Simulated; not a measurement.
# Ce2Pt2Si4, PBE: a self-consistent calculation at fixed positions

Program: an electronic-structure code (development build), plane waves with its own PAW datasets. The cell is a slab in vacuum. It was generated, and needn't be a real material.

## Input

Lengths are in Å, energies in eV and positions fractional. Keys for the starting density, mixing and convergence are left out.

```yaml
crystal:
  lattice:
    - [4.293753, 0.0, 0.0]
    - [0.001268, 4.345165, 0.0]
    - [0.0, 0.0, 24.04190001]
  atoms:
    - { symbol: Ce, position: [0.755608, 0.525905, 0.64645057] }
    - { symbol: Ce, position: [0.213383, 0.078392, 0.45190541] }
    - { symbol: Pt, position: [0.790104, 0.598388, 0.50712918] }
    - { symbol: Pt, position: [0.241292, 0.0008, 0.60362545] }
    - { symbol: Si, position: [0.769828, 0.086056, 0.54470036] }
    - { symbol: Si, position: [0.268913, 0.549334, 0.54442261] }
    - { symbol: Si, position: [0.740981, 0.628715, 0.41264013] }
    - { symbol: Si, position: [0.22807, 0.613003, 0.35354943] }
kpoints:
  mp_grid: { grid: [4, 4, 1], shift: [0.5, 0.0, 0.0] }
magnetization:
  spin_polarized: false
scf:
  occupations: { method: cold, width: 0.024 }
  lower_state_search: "off"
hamiltonian:
  pseudopotentials: { kind: paw }
  xc: pbe
efield:
  axis: 3
  dipole_correction: true
  amplitude: 0.048
basis:
  ecutwfc: 420
```

## Result

- Free energy: -40742.7019 eV per cell, -5092.8377 eV per atom (its zero depends on the PAW datasets)
- Energy extrapolated to zero smearing: -40742.7006 eV per cell
- Valence electrons: 76
- k-points at the start of the run: 8
- Spin: not polarised

Electrons near each atom are the smooth valence density's integral over a sphere (radii in Å: Ce 1.40, Pt 1.40, Si 1.40). The spheres may overlap, only waves up to 11 Å⁻¹ are summed, and the values aren't ionic charges.

| Atom | Electrons |
|---|---|
| Ce 1 | 9.27 |
| Ce 2 | 9.37 |
| Pt 3 | 17.61 |
| Pt 4 | 17.05 |
| Si 5 | 3.77 |
| Si 6 | 3.83 |
| Si 7 | 3.48 |
| Si 8 | 2.93 |

Long-wave Fourier components of the smooth valence density, as the integral over the cell of the density times exp(-iG·r), in electrons:

| h k l | d, Å | Re | Im |
|---|---|---|---|
| 0 0 1 | 24.042 | -63.7 | 14.4 |
| 0 0 2 | 12.021 | 35.2 | -19.9 |
| 0 0 3 | 8.014 | -8.17 | 14.0 |
| 0 0 4 | 6.011 | -4.52 | -2.03 |
| 0 0 5 | 4.808 | 2.60 | -8.26 |
| 0 1 0 | 4.345 | -1.20 | 8.27 |
| 1 0 0 | 4.294 | 6.37 | -0.43 |
| 0 1 1 | 4.276 | 0.56 | -4.61 |
| 0 1 -1 | 4.276 | 1.06 | -9.74 |
| 1 0 1 | 4.227 | -6.11 | -0.40 |
| 1 0 -1 | 4.227 | -5.66 | -0.74 |
| 0 1 2 | 4.086 | -0.41 | 0.08 |
| 0 1 -2 | 4.086 | -2.03 | 9.65 |
| 1 0 2 | 4.043 | 3.13 | 3.57 |

This state isn't known to be the ground state. Spin polarisation was switched off, and a magnetic state may lie much lower.
